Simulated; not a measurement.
# Tl3Y3Mg3, a composed functional: a self-consistent calculation at fixed positions

Program: an electronic-structure code (development build), plane waves with its own PAW datasets. The cell is disordered. It was generated, and needn't be a real material.

## Input

Lengths are in Å, energies in eV and positions fractional. Keys for the starting density, mixing and convergence are left out.

```yaml
crystal:
  lattice:
    - [5.83367, 1.071307, -0.594405]
    - [-0.655343, 6.379538, 0.686534]
    - [-0.735347, 0.803422, 6.734928]
  atoms:
    - { symbol: Tl, position: [0.261225, 0.618722, 0.45668] }
    - { symbol: Tl, position: [0.763342, 0.509074, 0.300459] }
    - { symbol: "Y", position: [0.61893, 0.152503, 0.64131] }
    - { symbol: "Y", position: [0.550256, 0.99233, 0.189846] }
    - { symbol: "Y", position: [0.001122, 0.249427, 0.041818] }
    - { symbol: Tl, position: [0.823025, 0.68335, 0.655241] }
    - { symbol: Mg, position: [0.421512, 0.449466, 0.888727] }
    - { symbol: Mg, position: [0.108033, 0.055968, 0.553677] }
    - { symbol: Mg, position: [0.024776, 0.763918, 0.038285] }
kpoints:
  mp_grid: { grid: [3, 3, 3], shift: [0.5, 0.5, 0.5] }
magnetization:
  spin_polarized: false
scf:
  occupations: { method: fermi_dirac }
  lower_state_search: "off"
hamiltonian:
  pseudopotentials: { kind: paw }
  xc: { exchange: r2scan, correlation: pbe }
basis:
  ecutwfc: 500
```

## Result

- Free energy: -51726.5549 eV per cell, -5747.3950 eV per atom (its zero depends on the PAW datasets)
- Energy extrapolated to zero smearing: -51726.4481 eV per cell
- Valence electrons: 102
- k-points at the start of the run: 14
- Spin: not polarised

Electrons near each atom are the smooth valence density's integral over a sphere (radii in Å: Tl 1.40, Y 1.40, Mg 1.40). The spheres may overlap, only waves up to 11 Å⁻¹ are summed, and the values aren't ionic charges.

| Atom | Electrons |
|---|---|
| Tl 1 | 11.35 |
| Tl 2 | 11.44 |
| Y 3 | 8.83 |
| Y 4 | 8.76 |
| Y 5 | 8.82 |
| Tl 6 | 11.42 |
| Mg 7 | 8.89 |
| Mg 8 | 8.82 |
| Mg 9 | 8.94 |

Long-wave Fourier components of the smooth valence density, as the integral over the cell of the density times exp(-iG·r), in electrons:

| h k l | d, Å | Re | Im |
|---|---|---|---|
| 0 0 1 | 6.495 | -6.93 | -1.44 |
| 0 1 0 | 6.231 | -8.89 | 5.44 |
| 1 0 0 | 5.822 | 6.90 | 7.10 |
| 0 1 1 | 5.190 | 2.65 | -5.08 |
| 1 0 -1 | 4.857 | 1.21 | 0.76 |
| 1 1 0 | 4.522 | 1.76 | 6.43 |
| 1 -1 0 | 4.029 | 1.71 | -10.2 |
| 0 1 -1 | 4.023 | -3.59 | -6.65 |
| 1 -1 -1 | 4.011 | 0.25 | -10.9 |
| 1 0 1 | 3.952 | 3.51 | -1.36 |
| 1 1 1 | 3.750 | -12.9 | 8.37 |
| 1 1 -1 | 3.673 | 9.79 | 2.14 |
| 0 0 2 | 3.248 | 10.8 | -11.5 |
| 0 1 2 | 3.229 | 3.19 | -21.3 |

This state isn't known to be the ground state.
